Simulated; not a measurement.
# H, r2SCAN: a self-consistent calculation at fixed positions

Program: an electronic-structure code (development build), plane waves with its own PAW datasets. The system is an isolated atom, molecule or cluster in a periodic box.

## Input

Lengths are in Å, energies in eV and positions fractional. Keys for the starting density, mixing and convergence are left out.

```yaml
crystal:
  lattice:
    - [11.220632, 0.0, 0.0]
    - [0.0, 10.993836, 0.0]
    - [0.0, 0.0, 10.846601]
  atoms:
    - { symbol: H, position: [0.5, 0.5, 0.5], spin: 1.0 }
kpoints:
  mp_grid: { grid: [1, 1, 1], shift: [0.0, 0.0, 0.0] }
magnetization:
  spin_polarized: true
scf:
  occupations: { method: fermi_dirac }
hamiltonian:
  pseudopotentials: { kind: paw }
  xc: r2scan
basis:
  ecutwfc: 500
```

## Result

- Free energy: -13.6101 eV per cell, -13.6101 eV per atom (its zero depends on the PAW datasets)
- Energy extrapolated to zero smearing: -13.6101 eV per cell
- Valence electrons: 1
- k-points at the start of the run: 1
- Spin: collinear
- Total spin moment of the cell: about 1.0 μB

Electrons near each atom are the smooth valence density's integral over a sphere (radii in Å: H 0.66). The spheres may overlap, only waves up to 11 Å⁻¹ are summed, and the values aren't ionic charges. The spin moments are the program's own, from other spheres that don't overlap.

| Atom | Electrons | Spin moment, μB |
|---|---|---|
| H 1 | 0.45 | 1.00 |

Long-wave Fourier components of the smooth valence density, as its integral over the cell times exp(-iG·r), in electrons:

| h k l | d, Å | Re | Im |
|---|---|---|---|
| 1 0 0 | 11.221 | -0.96 | 0.00 |
| 0 1 0 | 10.994 | -0.95 | 0.00 |
| 0 0 1 | 10.847 | -0.95 | 0.00 |
| 1 1 0 | 7.853 | 0.91 | 0.00 |
| 1 -1 0 | 7.853 | 0.91 | 0.00 |
| 1 0 1 | 7.799 | 0.91 | 0.00 |
| 1 0 -1 | 7.799 | 0.91 | 0.00 |
| 0 1 1 | 7.721 | 0.91 | 0.00 |
| 0 1 -1 | 7.721 | 0.91 | 0.00 |
| 1 1 1 | 6.361 | -0.87 | 0.00 |
| 1 1 -1 | 6.361 | -0.87 | 0.00 |
| 1 -1 1 | 6.361 | -0.87 | 0.00 |
| 1 -1 -1 | 6.361 | -0.87 | 0.00 |
| 2 0 0 | 5.610 | 0.84 | 0.00 |

This state isn't known to be the ground state.
